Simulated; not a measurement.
# Li2SnAu, r2SCAN: a self-consistent calculation at fixed positions

Program: an electronic-structure code (development build), plane waves with its own PAW datasets. The cell is a known structure type with other elements put in, at an estimated volume. It was generated, and needn't be a real material.

## Input

Lengths are in Å, energies in eV and positions fractional. Keys for the starting density, mixing and convergence are left out.

```yaml
crystal:
  lattice:
    - [0.0, 3.246019, 3.246019]
    - [3.246019, 0.0, 3.246019]
    - [3.246019, 3.246019, 0.0]
  atoms:
    - { symbol: Li, position: [0.25, 0.25, 0.25] }
    - { symbol: Li, position: [0.75, 0.75, 0.75] }
    - { symbol: Sn, position: [0.5, 0.5, 0.5] }
    - { symbol: Au, position: [0.0, 0.0, 0.0] }
kpoints:
  mp_grid: { grid: [5, 5, 5], shift: [0.0, 0.0, 0.0] }
magnetization:
  spin_polarized: false
scf:
  occupations: { method: cold, width: 0.0594 }
  lower_state_search: "off"
hamiltonian:
  pseudopotentials: { kind: paw }
  xc: r2scan
basis:
  ecutwfc: 500
```

## Result

- Free energy: -19614.0901 eV per cell, -4903.5225 eV per atom (its zero depends on the PAW datasets)
- Energy extrapolated to zero smearing: -19614.0894 eV per cell
- Valence electrons: 39
- k-points at the start of the run: 10
- Spin: not polarised

Electrons near each atom are the smooth valence density's integral over a sphere (radii in Å: Li 1.40, Sn 1.40, Au 1.40). The spheres may overlap, only waves up to 11 Å⁻¹ are summed, and the values aren't ionic charges.

| Atom | Electrons |
|---|---|
| Li 1 | 2.86 |
| Li 2 | 2.86 |
| Sn 3 | 12.22 |
| Au 4 | 17.80 |

Long-wave Fourier components of the smooth valence density, as the integral over the cell of the density times exp(-iG·r), in electrons:

| h k l | d, Å | Re | Im |
|---|---|---|---|
| 0 0 1 | 3.748 | 4.21 | 0.00 |
| 0 1 0 | 3.748 | 4.21 | 0.00 |
| 1 0 0 | 3.748 | 4.21 | 0.00 |
| 1 1 1 | 3.748 | 4.21 | 0.00 |
| 0 1 1 | 3.246 | 17.3 | 0.00 |
| 1 0 1 | 3.246 | 17.3 | 0.00 |
| 1 1 0 | 3.246 | 17.3 | 0.00 |
| 0 1 -1 | 2.295 | 18.0 | 0.00 |
| 1 0 -1 | 2.295 | 18.0 | 0.00 |
| 1 1 2 | 2.295 | 18.0 | 0.00 |
| 1 2 1 | 2.295 | 18.0 | 0.00 |
| 1 -1 0 | 2.295 | 18.0 | 0.00 |
| 2 1 1 | 2.295 | 18.0 | 0.00 |
| 0 1 2 | 1.957 | 1.73 | 0.00 |

This state isn't known to be the ground state.
